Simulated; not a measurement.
# N2, PBE: a self-consistent calculation at fixed positions

Program: an electronic-structure code (development build), plane waves with its own PAW datasets. The system is an isolated atom, molecule or cluster in a periodic box.

## Input

Lengths are in Å, energies in eV and positions fractional. Keys for the starting density, mixing and convergence are left out.

```yaml
crystal:
  lattice:
    - [8.932162, 0.0, 0.0]
    - [0.0, 7.897174, 0.0]
    - [0.0, 0.0, 9.099912]
  atoms:
    - { symbol: "N", position: [0.548473989, 0.498181346, 0.539575854], spin: 1.0 }
    - { symbol: "N", position: [0.451526011, 0.501818654, 0.460424146], spin: 1.0 }
kpoints:
  mp_grid: { grid: [1, 1, 1], shift: [0.0, 0.0, 0.0] }
magnetization:
  spin_polarized: true
scf:
  occupations: { method: fermi_dirac }
hamiltonian:
  pseudopotentials: { kind: paw }
  xc: pbe
basis:
  ecutwfc: 420
```

## Result

- Free energy: -767.9855 eV per cell, -383.9928 eV per atom (its zero depends on the PAW datasets)
- Energy extrapolated to zero smearing: -767.9855 eV per cell
- Valence electrons: 10
- k-points at the start of the run: 1
- Spin: collinear, with every site's spin moment under 0.01 μB

Electrons near each atom are the smooth valence density's integral over a sphere (radii in Å: N 1.02). The spheres may overlap, only waves up to 11 Å⁻¹ are summed, and the values aren't ionic charges.

| Atom | Electrons |
|---|---|
| N 1 | 5.42 |
| N 2 | 5.42 |

Long-wave Fourier components of the smooth valence density, as its integral over the cell times exp(-iG·r), in electrons:

| h k l | d, Å | Re | Im |
|---|---|---|---|
| 0 0 1 | 9.100 | -9.19 | 0.00 |
| 1 0 0 | 8.932 | -9.01 | 0.00 |
| 0 1 0 | 7.897 | -9.35 | 0.00 |
| 1 0 1 | 6.375 | 7.57 | 0.00 |
| 1 0 -1 | 6.375 | 9.02 | 0.00 |
| 0 1 1 | 5.964 | 8.64 | 0.00 |
| 0 1 -1 | 5.964 | 8.58 | 0.00 |
| 1 1 0 | 5.916 | 8.48 | 0.00 |
| 1 -1 0 | 5.916 | 8.41 | 0.00 |
| 1 1 1 | 4.960 | -7.16 | 0.00 |
| 1 1 -1 | 4.960 | -8.47 | 0.00 |
| 1 -1 1 | 4.960 | -7.05 | 0.00 |
| 1 -1 -1 | 4.960 | -8.46 | 0.00 |
| 0 0 2 | 4.550 | 7.14 | 0.00 |

This state isn't known to be the ground state.
